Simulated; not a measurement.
# HgTi, r2SCAN with spin-orbit coupling: a self-consistent calculation at fixed positions

Program: an electronic-structure code (development build), plane waves with its own PAW datasets. The cell is a known structure type with other elements put in, then strained and with its atoms displaced. It was generated, and needn't be a real material.

## Input

Lengths are in Å, energies in eV and positions fractional. Keys for the starting density, mixing and convergence are left out.

```yaml
crystal:
  lattice:
    - [3.474207, -0.019437, 0.01807]
    - [-0.019437, 3.424521, -0.005953]
    - [0.01807, -0.005953, 3.440304]
  atoms:
    - { symbol: Hg, position: [0.932883, 0.047297, 0.032339] }
    - { symbol: Ti, position: [0.523937, 0.523054, 0.510546], spin: 1, spin_axis: [0.45265, -0.73207, 0.5091] }
kpoints:
  mp_grid: { grid: [5, 5, 5], shift: [0.0, 0.0, 0.0] }
magnetization:
  noncollinear: true
  spin_orbit: true
scf:
  occupations: { method: fermi_dirac }
hamiltonian:
  pseudopotentials: { kind: paw_fr }
  xc: r2scan
basis:
  ecutwfc: 500
```

## Result

- Free energy: -16306.5318 eV per cell, -8153.2659 eV per atom (its zero depends on the PAW datasets)
- Energy extrapolated to zero smearing: -16306.5025 eV per cell
- Valence electrons: 32
- k-points at the start of the run: 125
- Spin: spinor wavefunctions
- Total spin moment of the cell: about (0.7, -1.1, 0.7) μB

Electrons near each atom are the smooth valence density's integral over a sphere (radii in Å: Hg 1.40, Ti 1.40). The spheres may overlap, only waves up to 11 Å⁻¹ are summed, and the values aren't ionic charges. The spin moments are the program's own, under a smooth weight round each atom that overlaps its neighbours', so an atom can show some of a neighbour's spin and they needn't add up to the total.

| Atom | Electrons | Spin moment (x, y, z), μB |
|---|---|---|
| Hg 1 | 18.76 | 0.02, -0.03, 0.02 |
| Ti 2 | 10.61 | 0.47, -0.75, 0.52 |

Long-wave Fourier components of the smooth valence density, as its integral over the cell times exp(-iG·r), in electrons:

| h k l | d, Å | Re | Im |
|---|---|---|---|
| 1 0 0 | 3.474 | 4.77 | 6.97 |
| 0 0 1 | 3.440 | 5.60 | -2.28 |
| 0 1 0 | 3.424 | 5.32 | -2.91 |
| 1 0 1 | 2.457 | 15.9 | 0.91 |
| 1 -1 0 | 2.453 | 13.7 | 6.68 |
| 1 0 -1 | 2.432 | 14.1 | 5.40 |
| 0 1 -1 | 2.431 | 16.0 | -1.41 |
| 1 1 0 | 2.425 | 15.7 | -0.49 |
| 0 1 1 | 2.423 | 14.6 | -6.07 |
| 1 -1 1 | 2.006 | 1.84 | 4.16 |
| 1 -1 -1 | 1.988 | -0.23 | 5.77 |
| 1 1 1 | 1.987 | 3.06 | 1.11 |
| 1 1 -1 | 1.978 | 2.46 | 3.52 |
| 2 0 0 | 1.737 | 7.83 | 3.27 |

This state isn't known to be the ground state.
